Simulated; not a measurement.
# F4P2N2, r2SCAN: a self-consistent calculation at fixed positions

Program: an electronic-structure code (development build), plane waves with its own PAW datasets. The cell is disordered. It was generated, and needn't be a real material.

## Input

Lengths are in Å, energies in eV and positions fractional. Keys for the starting density, mixing and convergence are left out.

```yaml
crystal:
  lattice:
    - [4.785807, 0.971468, 0.694517]
    - [-0.554822, 5.428353, 0.016239]
    - [0.467795, 0.782087, 4.587853]
  atoms:
    - { symbol: F, position: [0.722342, 0.761137, 0.213818] }
    - { symbol: F, position: [0.480883, 0.332886, 0.685949] }
    - { symbol: F, position: [0.795998, 0.257884, 0.951092] }
    - { symbol: F, position: [0.357793, 0.015356, 0.533098] }
    - { symbol: P, position: [0.045648, 0.660798, 0.702728] }
    - { symbol: P, position: [0.196847, 0.372804, 0.215491] }
    - { symbol: "N", position: [0.809714, 0.061019, 0.455487] }
    - { symbol: "N", position: [0.506499, 0.72045, 0.855927] }
kpoints:
  mp_grid: { grid: [4, 4, 4], shift: [0.5, 0.0, 0.0] }
magnetization:
  spin_polarized: false
scf:
  occupations: { method: methfessel_paxton, width: 0.1299 }
  lower_state_search: "off"
hamiltonian:
  pseudopotentials: { kind: paw }
  xc: r2scan
basis:
  ecutwfc: 500
```

## Result

- Free energy: -5503.9917 eV per cell, -687.9990 eV per atom (its zero depends on the PAW datasets)
- Energy extrapolated to zero smearing: -5503.9941 eV per cell
- Valence electrons: 48
- k-points at the start of the run: 32
- Spin: not polarised

Electrons near each atom are the smooth valence density's integral over a sphere (radii in Å: F 0.96, P 1.39, N 1.02). The spheres may overlap, only waves up to 11 Å⁻¹ are summed, and the values aren't ionic charges.

| Atom | Electrons |
|---|---|
| F 1 | 6.50 |
| F 2 | 6.51 |
| F 3 | 6.52 |
| F 4 | 6.52 |
| P 5 | 3.53 |
| P 6 | 3.47 |
| N 7 | 3.97 |
| N 8 | 4.04 |

Long-wave Fourier components of the smooth valence density, as its integral over the cell times exp(-iG·r), in electrons:

| h k l | d, Å | Re | Im |
|---|---|---|---|
| 0 1 0 | 5.378 | 2.44 | -3.24 |
| 1 0 0 | 4.744 | -8.33 | 7.04 |
| 0 0 1 | 4.463 | -2.70 | 4.84 |
| 1 0 1 | 3.770 | 8.33 | 1.61 |
| 0 1 1 | 3.695 | -2.34 | -2.22 |
| 1 1 0 | 3.664 | -1.61 | 0.61 |
| 1 -1 0 | 3.460 | 0.41 | 0.60 |
| 1 1 1 | 3.355 | 3.20 | 4.50 |
| 0 1 -1 | 3.222 | -14.1 | 3.68 |
| 1 0 -1 | 2.900 | -1.47 | 13.6 |
| 1 -1 1 | 2.874 | 4.87 | 1.84 |
| 0 2 0 | 2.689 | -8.73 | 1.72 |
| 1 -1 -1 | 2.613 | -7.00 | 11.1 |
| 1 1 -1 | 2.496 | 5.75 | -10.8 |

This state isn't known to be the ground state.
